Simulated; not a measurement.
# CoO2H, B3LYP: a self-consistent calculation at fixed positions

Program: an electronic-structure code (development build), plane waves with its own PAW datasets. The cell matches entry 9009884 of the Crystallography Open Database, at 1.025 times its volume per atom.

## Input

Lengths are in Å, energies in eV and positions fractional. Keys for the starting density, mixing and convergence are left out.

```yaml
crystal:
  lattice:
    - [1.43707623, 0.82969352, 4.41892625]
    - [-1.43707623, 0.82969352, 4.41892625]
    - [0.0, -1.65939712, 4.41892625]
  atoms:
    - { symbol: Co, position: [0.0, 0.0, 0.0], spin: 3.0 }
    - { symbol: O, position: [0.4051, 0.4051, 0.4051] }
    - { symbol: O, position: [0.5949, 0.5949, 0.5949] }
    - { symbol: H, position: [0.5, 0.5, 0.5] }
kpoints:
  mp_grid: { grid: [4, 4, 4], shift: [0, 0, 0] }
magnetization:
  spin_polarized: true
scf:
  occupations: { method: fermi_dirac }
hamiltonian:
  pseudopotentials: { kind: paw }
  xc: b3lyp
basis:
  ecutwfc: 420
```

## Result

The hybrid ran on the mesh above. Its free energy and density were then corrected to a 7×7×7 mesh, by adding the change that a BLYP run showed between the two meshes.

- Free energy: -6286.5460 eV per cell, -1571.6365 eV per atom (its zero depends on the PAW datasets)
- Valence electrons: 30
- k-points at the start of the run: 13
- Spin: collinear, with every site's spin moment under 0.01 μB

Electrons near each atom are the smooth valence density's integral over a sphere (radii in Å: Co 1.39, O 0.95, H 0.66). The spheres may overlap, only waves up to 11 Å⁻¹ are summed, and the values aren't ionic charges.

| Atom | Electrons |
|---|---|
| Co 1 | 17.78 |
| O 2 | 5.82 |
| O 3 | 5.82 |
| H 4 | 0.72 |

Long-wave Fourier components of the smooth valence density, as its integral over the cell times exp(-iG·r), in electrons:

| h k l | d, Å | Re | Im |
|---|---|---|---|
| 1 1 1 | 4.419 | 16.0 | 0.00 |
| 0 1 0 | 2.446 | 4.36 | 0.00 |
| 0 0 1 | 2.446 | 4.36 | 0.00 |
| 1 0 0 | 2.446 | 4.36 | 0.00 |
| 0 1 1 | 2.330 | 13.8 | 0.00 |
| 1 1 0 | 2.330 | 13.8 | 0.00 |
| 1 0 1 | 2.330 | 13.8 | 0.00 |
| 2 2 2 | 2.209 | 4.41 | 0.00 |
| 1 2 1 | 1.990 | 5.45 | 0.00 |
| 1 1 2 | 1.990 | 5.45 | 0.00 |
| 2 1 1 | 1.990 | 5.45 | 0.00 |
| 1 2 2 | 1.815 | 13.6 | 0.00 |
| 2 2 1 | 1.815 | 13.6 | 0.00 |
| 2 1 2 | 1.815 | 13.6 | 0.00 |

This state isn't known to be the ground state. A hybrid can settle in a wrong state on a partly filled d or f shell, so these values are doubtful.
